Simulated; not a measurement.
# Tl4Mg4Li2, a composed functional: a self-consistent calculation at fixed positions

Program: an electronic-structure code (development build), plane waves with its own PAW datasets. The cell is a known structure type with other elements put in, then strained and with its atoms displaced. It was generated, and needn't be a real material.

## Input

Lengths are in Å, energies in eV and positions fractional. Keys for the starting density, mixing and convergence are left out.

```yaml
crystal:
  lattice:
    - [4.707936, 0.001411, -0.008962]
    - [0.001411, 4.644219, -0.022158]
    - [-0.021706, -0.053667, 11.594616]
  atoms:
    - { symbol: Tl, position: [0.998959, 0.502818, 0.869711] }
    - { symbol: Tl, position: [0.478829, 0.010754, 0.137404] }
    - { symbol: Mg, position: [0.983425, 0.986307, 0.00376] }
    - { symbol: Mg, position: [0.519844, 0.501179, 0.99324] }
    - { symbol: Mg, position: [0.979326, 0.488271, 0.6344] }
    - { symbol: Mg, position: [0.481227, 0.993035, 0.365312] }
    - { symbol: Li, position: [0.010062, 0.497043, 0.253406] }
    - { symbol: Li, position: [0.497582, 0.994861, 0.747781] }
    - { symbol: Tl, position: [0.997986, 0.010512, 0.496181] }
    - { symbol: Tl, position: [0.522148, 0.497783, 0.505289] }
kpoints:
  mp_grid: { grid: [4, 4, 2], shift: [0.5, 0.5, 0.5] }
magnetization:
  spin_polarized: false
scf:
  occupations: { method: fermi_dirac }
  lower_state_search: "off"
hamiltonian:
  pseudopotentials: { kind: paw }
  xc: { exchange: r2scan, correlation: pbe }
basis:
  ecutwfc: 500
```

## Result

- Free energy: -53941.2207 eV per cell, -5394.1221 eV per atom (its zero depends on the PAW datasets)
- Energy extrapolated to zero smearing: -53941.1389 eV per cell
- Valence electrons: 98
- k-points at the start of the run: 16
- Spin: not polarised

Electrons near each atom are the smooth valence density's integral over a sphere (radii in Å: Tl 1.40, Mg 1.40, Li 1.40). The spheres may overlap, only waves up to 11 Å⁻¹ are summed, and the values aren't ionic charges.

| Atom | Electrons |
|---|---|
| Tl 1 | 11.47 |
| Tl 2 | 11.44 |
| Mg 3 | 8.97 |
| Mg 4 | 8.97 |
| Mg 5 | 9.04 |
| Mg 6 | 9.03 |
| Li 7 | 2.25 |
| Li 8 | 2.25 |
| Tl 9 | 11.41 |
| Tl 10 | 11.42 |

Long-wave Fourier components of the smooth valence density, as its integral over the cell times exp(-iG·r), in electrons:

| h k l | d, Å | Re | Im |
|---|---|---|---|
| 0 0 1 | 11.594 | -1.81 | -0.08 |
| 0 0 2 | 5.797 | 29.7 | 0.29 |
| 1 0 0 | 4.708 | 0.19 | 2.09 |
| 0 1 0 | 4.644 | -0.06 | -0.71 |
| 1 0 -1 | 4.368 | 2.99 | -21.3 |
| 1 0 1 | 4.356 | -2.41 | 20.4 |
| 0 1 -1 | 4.325 | -0.33 | 24.4 |
| 0 1 1 | 4.297 | -0.32 | -21.6 |
| 0 0 3 | 3.865 | -2.69 | 1.68 |
| 1 0 -2 | 3.661 | 0.12 | 1.84 |
| 1 0 2 | 3.648 | 1.68 | 4.81 |
| 0 1 -2 | 3.641 | 0.77 | 1.66 |
| 0 1 2 | 3.608 | -2.34 | -1.31 |
| 1 1 0 | 3.307 | -3.64 | -4.06 |

This state isn't known to be the ground state.
